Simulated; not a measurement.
# Ba4Zn2P4, r2SCAN: a self-consistent calculation at fixed positions

Program: an electronic-structure code (development build), plane waves with its own PAW datasets. The cell matches entry 2022224 of the Crystallography Open Database, at 0.975 times its volume per atom.

## Input

Lengths are in Å, energies in eV and positions fractional. Keys for the starting density, mixing and convergence are left out.

```yaml
crystal:
  lattice:
    - [0.0, 0.0, 6.330351]
    - [6.698176, 0.0, 0.0]
    - [3.349088, 6.497905, -3.165176]
  atoms:
    - { symbol: Ba, position: [0.3597, 0.83148, 0.7194] }
    - { symbol: Ba, position: [0.6403, 0.16852, 0.2806] }
    - { symbol: Ba, position: [0.1403, 0.55088, 0.2806] }
    - { symbol: Ba, position: [0.8597, 0.44912, 0.7194] }
    - { symbol: Zn, position: [0.25, 0.0, 0.0] }
    - { symbol: Zn, position: [0.75, 0.0, 0.0] }
    - { symbol: P, position: [0.10649, 0.09359, 0.21298] }
    - { symbol: P, position: [0.89351, 0.90641, 0.78702] }
    - { symbol: P, position: [0.39351, 0.30657, 0.78702] }
    - { symbol: P, position: [0.60649, 0.69343, 0.21298] }
kpoints:
  mp_grid: { grid: [3, 3, 3], shift: [0.0, 0.0, 0.0] }
magnetization:
  spin_polarized: false
scf:
  occupations: { method: tetrahedron }
  lower_state_search: "off"
hamiltonian:
  pseudopotentials: { kind: paw }
  xc: r2scan
basis:
  ecutwfc: 500
```

## Result

- Free energy: -33556.8014 eV per cell, -3355.6801 eV per atom (its zero depends on the PAW datasets)
- Valence electrons: 84
- k-points at the start of the run: 8
- Spin: not polarised

Electrons near each atom are the smooth valence density's integral over a sphere (radii in Å: Ba 1.40, Zn 1.40, P 1.39). The spheres may overlap, only waves up to 11 Å⁻¹ are summed, and the values aren't ionic charges.

| Atom | Electrons |
|---|---|
| Ba 1 | 7.39 |
| Ba 2 | 7.39 |
| Ba 3 | 7.39 |
| Ba 4 | 7.39 |
| Zn 5 | 11.42 |
| Zn 6 | 11.42 |
| P 7 | 4.53 |
| P 8 | 4.53 |
| P 9 | 4.53 |
| P 10 | 4.53 |

Long-wave Fourier components of the smooth valence density, as its integral over the cell times exp(-iG·r), in electrons:

| h k l | d, Å | Re | Im |
|---|---|---|---|
| 0 0 1 | 6.498 | 20.1 | 0.00 |
| 0 1 0 | 5.954 | 18.8 | 0.00 |
| 0 1 1 | 5.954 | 18.8 | 0.00 |
| 1 1 1 | 3.755 | 7.29 | 0.00 |
| 1 -1 0 | 3.755 | -7.29 | 0.00 |
| 1 1 -1 | 3.755 | -7.29 | 0.00 |
| 1 -1 -2 | 3.755 | 7.29 | 0.00 |
| 0 1 2 | 3.638 | 22.8 | 0.00 |
| 0 1 -1 | 3.638 | 22.8 | 0.00 |
| 0 2 1 | 3.349 | -2.02 | 0.00 |
| 0 0 2 | 3.249 | -4.89 | 0.00 |
| 2 0 -1 | 3.165 | 6.20 | 0.00 |
| 0 2 0 | 2.977 | 17.3 | 0.00 |
| 0 2 2 | 2.977 | 17.3 | 0.00 |

This state isn't known to be the ground state.
